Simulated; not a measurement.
# F12Ti4, PBE +U: a self-consistent calculation at fixed positions

Program: an electronic-structure code (development build), plane waves with its own PAW datasets. The cell matches entry 1540115 of the Crystallography Open Database, at 1.016 times its volume per atom.

## Input

Lengths are in Å, energies in eV and positions fractional. Keys for the starting density, mixing and convergence are left out.

```yaml
crystal:
  lattice:
    - [2.73083631, 1.57664612, 4.57069568]
    - [-2.73083631, 1.57664612, 4.57069568]
    - [0.0, -6.30660456, 9.14139136]
  atoms:
    - { symbol: F, position: [0.8103, 0.6897, 0.125] }
    - { symbol: F, position: [0.8103, 0.6897, 0.625] }
    - { symbol: F, position: [0.25, 0.8103, 0.34485] }
    - { symbol: F, position: [0.25, 0.8103, 0.84485] }
    - { symbol: F, position: [0.6897, 0.25, 0.40515] }
    - { symbol: F, position: [0.6897, 0.25, 0.90515] }
    - { symbol: F, position: [0.1897, 0.3103, 0.375] }
    - { symbol: F, position: [0.1897, 0.3103, 0.875] }
    - { symbol: F, position: [0.75, 0.1897, 0.15515] }
    - { symbol: F, position: [0.75, 0.1897, 0.65515] }
    - { symbol: F, position: [0.3103, 0.75, 0.09485] }
    - { symbol: F, position: [0.3103, 0.75, 0.59485] }
    - { symbol: Ti, position: [0.0, 0.0, 0.0] }
    - { symbol: Ti, position: [0.0, 0.0, 0.5] }
    - { symbol: Ti, position: [0.5, 0.5, 0.25] }
    - { symbol: Ti, position: [0.5, 0.5, 0.75] }
kpoints:
  mp_grid: { grid: [4, 4, 2], shift: [0.5, 0.5, 0.5] }
magnetization:
  spin_polarized: true
scf:
  occupations: { method: fermi_dirac }
hamiltonian:
  pseudopotentials: { kind: paw }
  xc: pbe
  hubbard:
    projectors: all-electron-ortho-atomic
    sites: [{ species: Ti, l: d, u_eff: 1.98 }]
basis:
  ecutwfc: 420
```

## Result

- Free energy: -19714.2905 eV per cell, -1232.1432 eV per atom (its zero depends on the PAW datasets)
- Energy extrapolated to zero smearing: -19714.2886 eV per cell
- Valence electrons: 132
- k-points at the start of the run: 10
- Spin: collinear
- Total spin moment of the cell: about 4.0 μB

Electrons near each atom are the smooth valence density's integral over a sphere (radii in Å: F 0.96, Ti 1.40). The spheres may overlap, only waves up to 11 Å⁻¹ are summed, and the values aren't ionic charges. The spin moments are the program's own, from other spheres that don't overlap.

| Atom | Electrons | Spin moment, μB |
|---|---|---|
| F 1 | 6.76 | 0.01 |
| F 2 | 6.76 | 0.01 |
| F 3 | 6.76 | 0.00 |
| F 4 | 6.76 | 0.00 |
| F 5 | 6.76 | 0.00 |
| F 6 | 6.76 | 0.00 |
| F 7 | 6.76 | 0.01 |
| F 8 | 6.76 | 0.01 |
| F 9 | 6.76 | 0.00 |
| F 10 | 6.76 | 0.00 |
| F 11 | 6.76 | 0.00 |
| F 12 | 6.76 | 0.00 |
| Ti 13 | 11.46 | 0.72 |
| Ti 14 | 11.46 | 0.72 |
| Ti 15 | 11.46 | 0.72 |
| Ti 16 | 11.46 | 0.72 |

Long-wave Fourier components of the smooth valence density, as its integral over the cell times exp(-iG·r), in electrons:

| h k l | d, Å | Re | Im |
|---|---|---|---|
| 0 1 0 | 4.471 | 0.07 | 0.00 |
| 1 0 0 | 4.471 | -0.07 | 0.00 |
| 0 1 2 | 3.893 | 54.5 | 0.00 |
| 1 0 2 | 3.893 | 54.5 | 0.00 |
| 1 1 0 | 3.893 | 54.4 | 0.00 |
| 1 1 4 | 2.776 | 8.98 | 0.00 |
| 1 2 2 | 2.776 | 9.07 | 0.00 |
| 2 1 2 | 2.776 | 9.07 | 0.00 |
| 0 1 -2 | 2.731 | 2.87 | 0.00 |
| 1 0 -2 | 2.731 | 2.87 | 0.00 |
| 1 -1 0 | 2.731 | 3.05 | 0.00 |
| 1 2 4 | 2.373 | 0.35 | 0.00 |
| 2 1 4 | 2.373 | -0.35 | 0.00 |
| 0 1 4 | 2.344 | 26.7 | 0.00 |

This state isn't known to be the ground state.
